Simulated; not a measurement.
# Ru4Al4, HSE06: a self-consistent calculation at fixed positions

Program: an electronic-structure code (development build), plane waves with its own PAW datasets. The cell is strained, with displaced atoms. It was generated, and needn't be a real material.

## Input

Lengths are in Å, energies in eV and positions fractional. Keys for the starting density, mixing and convergence are left out.

```yaml
crystal:
  lattice:
    - [2.945462, 3.022975, -2.881156]
    - [-2.937424, 2.923637, 2.789855]
    - [3.047896, -0.041632, 2.941958]
  atoms:
    - { symbol: Ru, position: [0.189924, 0.21075, 0.520772] }
    - { symbol: Ru, position: [0.777201, 0.686802, 0.467063] }
    - { symbol: Ru, position: [0.506986, 0.956304, 0.009571] }
    - { symbol: Ru, position: [0.983574, 0.515585, 0.070758] }
    - { symbol: Al, position: [0.982435, 0.995801, 0.973052] }
    - { symbol: Al, position: [0.439556, 0.483846, 0.945206] }
    - { symbol: Al, position: [0.812635, 0.284537, 0.464707] }
    - { symbol: Al, position: [0.236442, 0.758616, 0.493875] }
kpoints:
  mp_grid: { grid: [2, 2, 3], shift: [0, 0, 0] }
magnetization:
  spin_polarized: false
scf:
  occupations: { method: fermi_dirac, width: 0.0206 }
hamiltonian:
  pseudopotentials: { kind: paw }
  xc: hse06
basis:
  ecutwfc: 420
```

## Result

The hybrid ran on the mesh above. Its free energy and density were then corrected to a 4×4×4 mesh, by adding the change that a PBE run showed between the two meshes.

- Free energy: -25672.9121 eV per cell, -3209.1140 eV per atom (its zero depends on the PAW datasets)
- Valence electrons: 76
- k-points at the start of the run: 8
- Spin: not polarised

Electrons near each atom are the smooth valence density's integral over a sphere (radii in Å: Ru 1.40, Al 1.40). The spheres may overlap, only waves up to 11 Å⁻¹ are summed, and the values aren't ionic charges.

| Atom | Electrons |
|---|---|
| Ru 1 | 15.81 |
| Ru 2 | 15.91 |
| Ru 3 | 15.47 |
| Ru 4 | 16.03 |
| Al 5 | 2.98 |
| Al 6 | 2.84 |
| Al 7 | 4.05 |
| Al 8 | 3.15 |

Long-wave Fourier components of the smooth valence density, as its integral over the cell times exp(-iG·r), in electrons:

| h k l | d, Å | Re | Im |
|---|---|---|---|
| 1 0 0 | 4.863 | 7.95 | 2.05 |
| 0 1 0 | 4.750 | -2.47 | 4.05 |
| 0 0 1 | 4.233 | -0.98 | -6.62 |
| 1 -1 0 | 4.082 | -1.20 | -2.98 |
| 0 1 -1 | 3.221 | -1.53 | -0.61 |
| 1 0 1 | 3.200 | -2.83 | -2.99 |
| 1 0 -1 | 3.185 | -10.9 | 4.69 |
| 0 1 1 | 3.103 | 5.85 | 9.00 |
| 1 -1 1 | 2.993 | -35.2 | 10.2 |
| 1 1 0 | 2.972 | -34.4 | -10.2 |
| 1 -1 -1 | 2.886 | -30.4 | 0.66 |
| 2 -1 0 | 2.498 | 9.03 | -6.34 |
| 1 1 -1 | 2.456 | -0.93 | 0.02 |
| 1 -2 0 | 2.452 | -4.48 | 10.1 |

This state isn't known to be the ground state.
